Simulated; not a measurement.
# HfCo2Er, r2SCAN: a self-consistent calculation at fixed positions

Program: an electronic-structure code (development build), plane waves with its own PAW datasets. The cell is a known structure type with other elements put in, then strained and with its atoms displaced. It was generated, and needn't be a real material.

## Input

Lengths are in Å, energies in eV and positions fractional. Keys for the starting density, mixing and convergence are left out.

```yaml
crystal:
  lattice:
    - [-0.007595, 3.032941, 3.068944]
    - [3.095074, -0.114888, 3.176238]
    - [2.963841, 3.009001, 0.016345]
  atoms:
    - { symbol: Hf, position: [0.987465, 0.997189, 0.988906] }
    - { symbol: Co, position: [0.230268, 0.250257, 0.28316] }
    - { symbol: Co, position: [0.740925, 0.755454, 0.755264] }
    - { symbol: Er, position: [0.494904, 0.535888, 0.477306] }
kpoints:
  mp_grid: { grid: [5, 5, 5], shift: [0.5, 0.0, 0.5] }
magnetization:
  spin_polarized: false
scf:
  occupations: { method: fermi_dirac, width: 0.0262 }
  lower_state_search: standard
hamiltonian:
  pseudopotentials: { kind: paw }
  xc: r2scan
basis:
  ecutwfc: 500
```

## Result

- Free energy: -38091.9478 eV per cell, -9522.9870 eV per atom (its zero depends on the PAW datasets)
- Energy extrapolated to zero smearing: -38091.9168 eV per cell
- Valence electrons: 82
- k-points at the start of the run: 63
- Spin: not polarised

Electrons near each atom are the smooth valence density's integral over a sphere (radii in Å: Hf 1.40, Co 1.39, Er 1.40). The spheres may overlap, only waves up to 11 Å⁻¹ are summed, and the values aren't ionic charges.

| Atom | Electrons |
|---|---|
| Hf 1 | 24.30 |
| Co 2 | 17.05 |
| Co 3 | 17.06 |
| Er 4 | 20.56 |

Long-wave Fourier components of the smooth valence density, as its integral over the cell times exp(-iG·r), in electrons:

| h k l | d, Å | Re | Im |
|---|---|---|---|
| 0 1 0 | 3.687 | 4.07 | 4.01 |
| 1 0 0 | 3.521 | 3.99 | 1.07 |
| 1 1 1 | 3.508 | 3.90 | 3.93 |
| 0 0 1 | 3.481 | 0.84 | -0.64 |
| 1 1 0 | 3.112 | 6.64 | -3.03 |
| 1 0 1 | 3.075 | 6.44 | 5.99 |
| 0 1 1 | 3.029 | 6.88 | 3.86 |
| 0 1 -1 | 2.219 | 44.7 | -2.65 |
| 1 2 1 | 2.214 | 45.0 | -2.00 |
| 1 -1 0 | 2.208 | 45.1 | 5.95 |
| 2 1 1 | 2.157 | 44.2 | 3.85 |
| 1 0 -1 | 2.129 | 43.4 | 3.12 |
| 1 1 2 | 2.111 | 42.8 | 0.63 |
| 1 2 0 | 1.914 | 1.37 | 5.17 |

This state isn't known to be the ground state.
